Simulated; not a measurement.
# Li4O4Cu2, PBE: a self-consistent calculation at fixed positions

Program: an electronic-structure code (development build), plane waves with its own PAW datasets. The cell matches entry 1540095 of the Crystallography Open Database, at 0.970 times its volume per atom.

## Input

Lengths are in Å, energies in eV and positions fractional. Keys for the starting density, mixing and convergence are left out.

```yaml
crystal:
  lattice:
    - [0.0, 0.0, 9.22860355]
    - [-3.59503795, 2.81143805, 0.0]
    - [1.79751897, 1.40571903, -4.61430177]
  atoms:
    - { symbol: Li, position: [0.2187, 0.5, 0.0] }
    - { symbol: Li, position: [0.7187, 0.0, 0.0] }
    - { symbol: Li, position: [0.2813, 0.0, 0.0] }
    - { symbol: Li, position: [0.7813, 0.5, 0.0] }
    - { symbol: O, position: [0.3927, 0.25, 0.5] }
    - { symbol: O, position: [0.8927, 0.75, 0.5] }
    - { symbol: O, position: [0.1073, 0.25, 0.5] }
    - { symbol: O, position: [0.6073, 0.75, 0.5] }
    - { symbol: Cu, position: [0.0, 0.0, 0.0] }
    - { symbol: Cu, position: [0.5, 0.5, 0.0] }
kpoints:
  mp_grid: { grid: [5, 4, 8], shift: [0.5, 0.0, 0.5] }
magnetization:
  spin_polarized: true
scf:
  occupations: { method: fermi_dirac }
hamiltonian:
  pseudopotentials: { kind: paw }
  xc: pbe
basis:
  ecutwfc: 420
```

## Result

- Free energy: -16342.5299 eV per cell, -1634.2530 eV per atom (its zero depends on the PAW datasets)
- Energy extrapolated to zero smearing: -16342.5178 eV per cell
- Valence electrons: 74
- k-points at the start of the run: 80
- Spin: collinear
- Total spin moment of the cell: about 1.9 μB

Electrons near each atom are the smooth valence density's integral over a sphere (radii in Å: Li 1.40, O 0.95, Cu 1.40). The spheres may overlap, only waves up to 11 Å⁻¹ are summed, and the values aren't ionic charges. The spin moments are the program's own, from other spheres that don't overlap.

| Atom | Electrons | Spin moment, μB |
|---|---|---|
| Li 1 | 4.17 | 0.01 |
| Li 2 | 4.17 | 0.01 |
| Li 3 | 4.17 | 0.01 |
| Li 4 | 4.17 | 0.01 |
| O 5 | 5.74 | 0.18 |
| O 6 | 5.74 | 0.18 |
| O 7 | 5.74 | 0.18 |
| O 8 | 5.74 | 0.18 |
| Cu 9 | 19.24 | 0.57 |
| Cu 10 | 19.24 | 0.57 |

Long-wave Fourier components of the smooth valence density, as its integral over the cell times exp(-iG·r), in electrons:

| h k l | d, Å | Re | Im |
|---|---|---|---|
| 2 0 -1 | 4.614 | 19.8 | 0.00 |
| 1 -1 0 | 3.350 | 40.7 | 0.00 |
| 1 1 -1 | 3.350 | 40.7 | 0.00 |
| 1 -1 -1 | 2.689 | 15.6 | 0.00 |
| 1 1 0 | 2.689 | 15.6 | 0.00 |
| 3 -1 -1 | 2.337 | 15.7 | 0.00 |
| 3 1 -2 | 2.337 | 15.7 | 0.00 |
| 4 0 -2 | 2.307 | 16.8 | 0.00 |
| 0 2 0 | 2.215 | 17.1 | 0.00 |
| 0 0 1 | 2.215 | 17.1 | 0.00 |
| 3 -1 -2 | 2.075 | 38.5 | 0.00 |
| 3 1 -1 | 2.075 | 38.5 | 0.00 |
| 2 -2 -1 | 1.997 | 19.9 | 0.00 |
| 2 2 -1 | 1.997 | 19.9 | 0.00 |

This state isn't known to be the ground state.
